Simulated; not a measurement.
# CsHgN3O5, PBEsol: a self-consistent calculation at fixed positions

Program: an electronic-structure code (development build), plane waves with its own PAW datasets. The cell is a crystal's, with a point defect. It was generated, and needn't be a real material.

## Input

Lengths are in Å, energies in eV and positions fractional. Keys for the starting density, mixing and convergence are left out.

```yaml
crystal:
  lattice:
    - [5.423057, -0.108697, 0.044964]
    - [-0.108697, 5.751728, 0.092875]
    - [0.044964, 0.092875, 5.20353]
  atoms:
    - { symbol: Cs, position: [0.996764, 0.006349, 0.999355] }
    - { symbol: Hg, position: [0.488382, 0.479604, 0.518569] }
    - { symbol: "N", position: [0.018345, 0.508354, 0.48399] }
    - { symbol: "N", position: [0.503934, 0.013126, 0.493248] }
    - { symbol: "N", position: [0.494146, 0.51645, 0.972893] }
    - { symbol: O, position: [0.985874, 0.786416, 0.506475] }
    - { symbol: O, position: [0.524657, 0.011208, 0.244908] }
    - { symbol: O, position: [0.477283, 0.989404, 0.762623] }
    - { symbol: O, position: [0.232235, 0.475201, 0.013409] }
    - { symbol: O, position: [0.785135, 0.518485, 0.997238] }
kpoints:
  mp_grid: { grid: [4, 3, 4], shift: [0.5, 0.5, 0.5] }
magnetization:
  spin_polarized: false
scf:
  occupations: { method: fermi_dirac }
  lower_state_search: "off"
hamiltonian:
  pseudopotentials: { kind: paw }
  xc: pbesol
basis:
  ecutwfc: 420
```

## Result

- Free energy: -23172.8592 eV per cell, -2317.2859 eV per atom (its zero depends on the PAW datasets)
- Energy extrapolated to zero smearing: -23172.6829 eV per cell
- Valence electrons: 74
- k-points at the start of the run: 24
- Spin: not polarised

Electrons near each atom are the smooth valence density's integral over a sphere (radii in Å: Cs 1.40, Hg 1.40, N 1.02, O 0.95). The spheres may overlap, only waves up to 11 Å⁻¹ are summed, and the values aren't ionic charges.

| Atom | Electrons |
|---|---|
| Cs 1 | 6.71 |
| Hg 2 | 18.42 |
| N 3 | 4.28 |
| N 4 | 5.29 |
| N 5 | 4.74 |
| O 6 | 5.39 |
| O 7 | 5.71 |
| O 8 | 5.52 |
| O 9 | 5.49 |
| O 10 | 5.35 |

Long-wave Fourier components of the smooth valence density, as its integral over the cell times exp(-iG·r), in electrons:

| h k l | d, Å | Re | Im |
|---|---|---|---|
| 0 1 0 | 5.746 | -14.0 | 3.05 |
| 1 0 0 | 5.419 | -18.3 | -1.16 |
| 0 0 1 | 5.201 | -8.96 | 1.99 |
| 1 -1 0 | 4.022 | 7.39 | -4.75 |
| 0 1 1 | 3.924 | 4.61 | -4.49 |
| 1 1 0 | 3.867 | 3.58 | 8.69 |
| 0 1 -1 | 3.791 | 6.00 | -1.02 |
| 1 0 1 | 3.786 | 12.4 | -1.58 |
| 1 0 -1 | 3.719 | 10.2 | 3.27 |
| 1 -1 -1 | 3.199 | -3.50 | 3.06 |
| 1 -1 1 | 3.165 | -0.82 | 8.27 |
| 1 1 1 | 3.158 | -1.60 | -5.64 |
| 1 1 -1 | 3.051 | -5.58 | -10.7 |
| 0 2 0 | 2.873 | 35.5 | 3.69 |

This state isn't known to be the ground state.
